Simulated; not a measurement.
# Sn2Mn2Ni4, PBE: a self-consistent calculation at fixed positions

Program: an electronic-structure code (development build), plane waves with its own PAW datasets. The cell is a slab in vacuum. It was generated, and needn't be a real material.

## Input

Lengths are in Å, energies in eV and positions fractional. Keys for the starting density, mixing and convergence are left out.

```yaml
crystal:
  lattice:
    - [4.158686, 0.0, 0.0]
    - [2.206284, -3.797635, 0.0]
    - [0.0, 0.0, 16.569092]
  atoms:
    - { symbol: Sn, position: [0.646235, 0.563224, 0.073989] }
    - { symbol: Sn, position: [0.912517, 0.955705, 0.302969] }
    - { symbol: Mn, position: [0.16145, 0.357104, 0.18772] }
    - { symbol: Mn, position: [0.587876, 0.597661, 0.421135] }
    - { symbol: Ni, position: [0.336735, 0.286847, 0.006745] }
    - { symbol: Ni, position: [0.607295, 0.751434, 0.251795] }
    - { symbol: Ni, position: [0.945954, 0.014152, 0.136964] }
    - { symbol: Ni, position: [0.305391, 0.28666, 0.36046] }
kpoints:
  mp_grid: { grid: [5, 5, 1], shift: [0.5, 0.0, 0.0] }
magnetization:
  spin_polarized: false
scf:
  occupations: { method: fermi_dirac }
  lower_state_search: "off"
hamiltonian:
  pseudopotentials: { kind: paw }
  xc: pbe
basis:
  ecutwfc: 420
```

## Result

- Free energy: -43195.8941 eV per cell, -5399.4868 eV per atom (its zero depends on the PAW datasets)
- Energy extrapolated to zero smearing: -43195.5311 eV per cell
- Valence electrons: 130
- k-points at the start of the run: 13
- Spin: not polarised

Electrons near each atom are the smooth valence density's integral over a sphere (radii in Å: Sn 1.40, Mn 1.40, Ni 1.38). The spheres may overlap, only waves up to 11 Å⁻¹ are summed, and the values aren't ionic charges.

| Atom | Electrons |
|---|---|
| Sn 1 | 12.40 |
| Sn 2 | 12.69 |
| Mn 3 | 14.50 |
| Mn 4 | 13.94 |
| Ni 5 | 17.24 |
| Ni 6 | 18.05 |
| Ni 7 | 17.72 |
| Ni 8 | 17.61 |

Long-wave Fourier components of the smooth valence density, as its integral over the cell times exp(-iG·r), in electrons:

| h k l | d, Å | Re | Im |
|---|---|---|---|
| 0 0 1 | 16.569 | 18.2 | -85.5 |
| 0 0 2 | 8.284 | -10.5 | -1.67 |
| 0 0 3 | 5.523 | 15.8 | -15.8 |
| 0 0 4 | 4.142 | -3.93 | -0.73 |
| 0 1 0 | 3.798 | -8.26 | -11.6 |
| 0 1 1 | 3.702 | 4.00 | -15.1 |
| 0 1 -1 | 3.702 | 2.05 | -10.9 |
| 1 1 0 | 3.699 | -16.1 | -0.75 |
| 1 1 1 | 3.610 | -4.70 | 16.7 |
| 1 1 -1 | 3.610 | 1.97 | -2.92 |
| 1 0 0 | 3.596 | -11.5 | -3.67 |
| 1 0 1 | 3.514 | 11.4 | -5.17 |
| 1 0 -1 | 3.514 | 4.40 | -3.66 |
| 0 1 2 | 3.452 | -16.3 | -23.7 |

This state isn't known to be the ground state.
